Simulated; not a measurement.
# Ni5Th, a composed functional: a self-consistent calculation at fixed positions

Program: an electronic-structure code (development build), plane waves with its own PAW datasets. The cell is strained, with displaced atoms. It was generated, and needn't be a real material.

## Input

Lengths are in Å, energies in eV and positions fractional. Keys for the starting density, mixing and convergence are left out.

```yaml
crystal:
  lattice:
    - [4.903584, -0.021102, -0.087541]
    - [-2.470067, 4.302518, 0.04755]
    - [-0.070632, 0.003521, 4.008896]
  atoms:
    - { symbol: Ni, position: [0.340178, 0.67219, 0.97601] }
    - { symbol: Ni, position: [0.658045, 0.330596, 0.0064] }
    - { symbol: Th, position: [0.034342, 0.023812, 0.025657] }
    - { symbol: Ni, position: [0.490477, 0.002574, 0.49955] }
    - { symbol: Ni, position: [0.535024, 0.528252, 0.528193] }
    - { symbol: Ni, position: [0.002883, 0.514927, 0.516921] }
kpoints:
  mp_grid: { grid: [3, 3, 3], shift: [0, 0, 0] }
magnetization:
  spin_polarized: false
scf:
  occupations: { method: fermi_dirac }
hamiltonian:
  pseudopotentials: { kind: paw }
  xc:
    exchange: pbe
    correlation: pbe
    exx: [{ coeff: 0.352, omega: 1.179 }, { coeff: 0.034 }]
basis:
  ecutwfc: 420
```

## Result

The hybrid ran on the mesh above. Its free energy and density were then corrected to a 4×4×5 mesh, by adding the change that a PBE run showed between the two meshes.

- Free energy: -42424.3292 eV per cell, -7070.7215 eV per atom (its zero depends on the PAW datasets)
- Valence electrons: 102
- k-points at the start of the run: 14
- Spin: not polarised

Electrons near each atom are the smooth valence density's integral over a sphere (radii in Å: Ni 1.38, Th 1.40). The spheres may overlap, only waves up to 11 Å⁻¹ are summed, and the values aren't ionic charges.

| Atom | Electrons |
|---|---|
| Ni 1 | 18.01 |
| Ni 2 | 18.02 |
| Th 3 | 8.58 |
| Ni 4 | 17.98 |
| Ni 5 | 17.97 |
| Ni 6 | 17.99 |

Long-wave Fourier components of the smooth valence density, as the integral over the cell of the density times exp(-iG·r), in electrons:

| h k l | d, Å | Re | Im |
|---|---|---|---|
| 0 1 0 | 4.292 | -23.7 | 3.11 |
| 1 -1 0 | 4.272 | -23.9 | -3.70 |
| 1 0 0 | 4.241 | -25.7 | 0.67 |
| 0 0 1 | 4.007 | -9.09 | 4.98 |
| 1 -1 -1 | 2.970 | 6.46 | 2.42 |
| 1 0 -1 | 2.957 | 0.46 | -0.38 |
| 0 1 1 | 2.931 | 0.75 | -9.05 |
| 0 1 -1 | 2.927 | 6.58 | 1.14 |
| 1 -1 1 | 2.877 | 2.03 | 1.74 |
| 1 0 1 | 2.870 | 3.35 | -4.71 |
| 1 -2 0 | 2.480 | 14.6 | 0.03 |
| 1 1 0 | 2.462 | 13.4 | -4.77 |
| 2 -1 0 | 2.451 | 14.5 | 4.00 |
| 0 2 0 | 2.146 | 21.6 | -6.49 |

This state isn't known to be the ground state. Spin polarisation was switched off, and a magnetic state may lie much lower.
